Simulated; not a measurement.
# F12Si2Cu2, PBE: a self-consistent calculation at fixed positions

Program: an electronic-structure code (development build), plane waves with its own PAW datasets. The cell is disordered. It was generated, and needn't be a real material.

## Input

Lengths are in Å, energies in eV and positions fractional. Keys for the starting density, mixing and convergence are left out.

```yaml
crystal:
  lattice:
    - [4.749064, -0.007494, 1.017076]
    - [-1.231194, 7.102226, -0.800835]
    - [-2.581332, 0.344771, 5.643186]
  atoms:
    - { symbol: F, position: [0.636629, 0.261238, 0.584576] }
    - { symbol: F, position: [0.033622, 0.902157, 0.654474] }
    - { symbol: F, position: [0.76078, 0.548766, 0.565067] }
    - { symbol: F, position: [0.803951, 0.069217, 0.44545] }
    - { symbol: F, position: [0.12899, 0.620314, 0.807889] }
    - { symbol: F, position: [0.610362, 0.793603, 0.543853] }
    - { symbol: F, position: [0.608055, 0.369539, 0.278475] }
    - { symbol: F, position: [0.974665, 0.685115, 0.111405] }
    - { symbol: Si, position: [0.485603, 0.67609, 0.16113] }
    - { symbol: Si, position: [0.267509, 0.98158, 0.339383] }
    - { symbol: Cu, position: [0.368343, 0.177313, 0.910181] }
    - { symbol: Cu, position: [0.162024, 0.398034, 0.446657] }
    - { symbol: F, position: [0.932998, 0.281516, 0.03425] }
    - { symbol: F, position: [0.552684, 0.869614, 0.8387] }
    - { symbol: F, position: [0.536543, 0.531445, 0.809398] }
    - { symbol: F, position: [0.780572, 0.999362, 0.125987] }
kpoints:
  mp_grid: { grid: [4, 3, 3], shift: [0.5, 0.5, 0.0] }
magnetization:
  spin_polarized: false
scf:
  occupations: { method: fermi_dirac }
  lower_state_search: "off"
hamiltonian:
  pseudopotentials: { kind: paw }
  xc: pbe
basis:
  ecutwfc: 420
```

## Result

- Free energy: -24191.4974 eV per cell, -1511.9686 eV per atom (its zero depends on the PAW datasets)
- Energy extrapolated to zero smearing: -24191.1361 eV per cell
- Valence electrons: 130
- k-points at the start of the run: 18
- Spin: not polarised

Electrons near each atom are the smooth valence density's integral over a sphere (radii in Å: F 0.96, Si 1.40, Cu 1.40). The spheres may overlap, only waves up to 11 Å⁻¹ are summed, and the values aren't ionic charges.

| Atom | Electrons |
|---|---|
| F 1 | 6.49 |
| F 2 | 6.47 |
| F 3 | 6.43 |
| F 4 | 6.49 |
| F 5 | 6.42 |
| F 6 | 6.49 |
| F 7 | 6.54 |
| F 8 | 6.55 |
| Si 9 | 2.35 |
| Si 10 | 2.34 |
| Cu 11 | 17.59 |
| Cu 12 | 17.60 |
| F 13 | 6.50 |
| F 14 | 6.46 |
| F 15 | 6.47 |
| F 16 | 6.49 |

Long-wave Fourier components of the smooth valence density, as the integral over the cell of the density times exp(-iG·r), in electrons:

| h k l | d, Å | Re | Im |
|---|---|---|---|
| 0 1 0 | 7.118 | -7.13 | -15.3 |
| 0 0 1 | 6.067 | -6.35 | 11.3 |
| 0 1 -1 | 4.658 | 21.5 | -3.34 |
| 1 0 0 | 4.656 | -4.34 | 3.99 |
| 0 1 1 | 4.579 | 5.54 | 2.34 |
| 1 -1 0 | 4.287 | 4.63 | 2.53 |
| 1 0 -1 | 4.151 | -15.3 | 6.15 |
| 1 -1 -1 | 3.860 | -15.2 | -20.2 |
| 1 1 0 | 3.596 | -16.0 | 15.4 |
| 0 2 0 | 3.559 | -3.57 | 5.11 |
| 1 1 -1 | 3.363 | -9.43 | 4.47 |
| 1 0 1 | 3.361 | 0.87 | -20.3 |
| 1 -1 1 | 3.227 | 8.92 | -13.1 |
| 1 -2 0 | 3.129 | 7.42 | 2.27 |

This state isn't known to be the ground state.
